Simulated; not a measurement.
# Co2Se2, a composed functional: a self-consistent calculation at fixed positions

Program: an electronic-structure code (development build), plane waves with its own PAW datasets. The cell is a known structure type with other elements put in, at an estimated volume. It was generated, and needn't be a real material.

## Input

Lengths are in Å, energies in eV and positions fractional. Keys for the starting density, mixing and convergence are left out.

```yaml
crystal:
  lattice:
    - [3.372496, 5.841326, 0.0]
    - [-1.686248, 2.920663, 0.0]
    - [0.0, 0.0, 3.461222]
  atoms:
    - { symbol: Co, position: [0.0, 0.0, 0.0], spin: 3.0 }
    - { symbol: Co, position: [0.5, 0.0, 0.0], spin: 3.0 }
    - { symbol: Se, position: [0.16665, 0.3334, 0.5] }
    - { symbol: Se, position: [0.66665, 0.3334, 0.5] }
kpoints:
  mp_grid: { grid: [3, 6, 5], shift: [0.0, 0.0, 0.5] }
magnetization:
  spin_polarized: true
scf:
  occupations: { method: gaussian, width: 0.0615 }
hamiltonian:
  pseudopotentials: { kind: paw }
  xc: { exchange: { b88: 0.54, slater: 0.46 }, correlation: pbe }
basis:
  ecutwfc: 420
```

## Result

- Free energy: -21010.7159 eV per cell, -5252.6790 eV per atom (its zero depends on the PAW datasets)
- Energy extrapolated to zero smearing: -21010.7138 eV per cell
- Valence electrons: 66
- k-points at the start of the run: 46 (the crystal's symmetry wasn't imposed)
- Spin: collinear
- Total spin moment of the cell: about 0.0 μB

Electrons near each atom are the smooth valence density's integral over a sphere (radii in Å: Co 1.39, Se 1.40). The spheres may overlap, only waves up to 11 Å⁻¹ are summed, and the values aren't ionic charges. The spin moments are the program's own, from other spheres that don't overlap.

| Atom | Electrons | Spin moment, μB |
|---|---|---|
| Co 1 | 16.37 | -1.56 |
| Co 2 | 16.37 | 1.56 |
| Se 3 | 15.08 | -0.01 |
| Se 4 | 15.08 | 0.01 |

Long-wave Fourier components of the smooth valence density, as the integral over the cell of the density times exp(-iG·r), in electrons:

| h k l | d, Å | Re | Im |
|---|---|---|---|
| 0 0 1 | 3.461 | 3.23 | 0.00 |
| 0 1 0 | 2.921 | 14.1 | -18.4 |
| 2 0 0 | 2.921 | 14.1 | -18.4 |
| 2 1 0 | 2.921 | 14.1 | 18.4 |
| 0 1 1 | 2.232 | 29.5 | 14.9 |
| 0 1 -1 | 2.232 | 29.5 | 14.9 |
| 2 0 1 | 2.232 | 29.4 | 14.9 |
| 2 0 -1 | 2.232 | 29.4 | 14.9 |
| 2 1 1 | 2.232 | 29.5 | -14.9 |
| 2 1 -1 | 2.232 | 29.5 | -14.9 |
| 0 0 2 | 1.731 | 30.1 | 0.00 |
| 2 -1 0 | 1.686 | 29.3 | 0.01 |
| 2 2 0 | 1.686 | 29.3 | -0.01 |
| 4 1 0 | 1.686 | 29.3 | 0.00 |

This state isn't known to be the ground state.
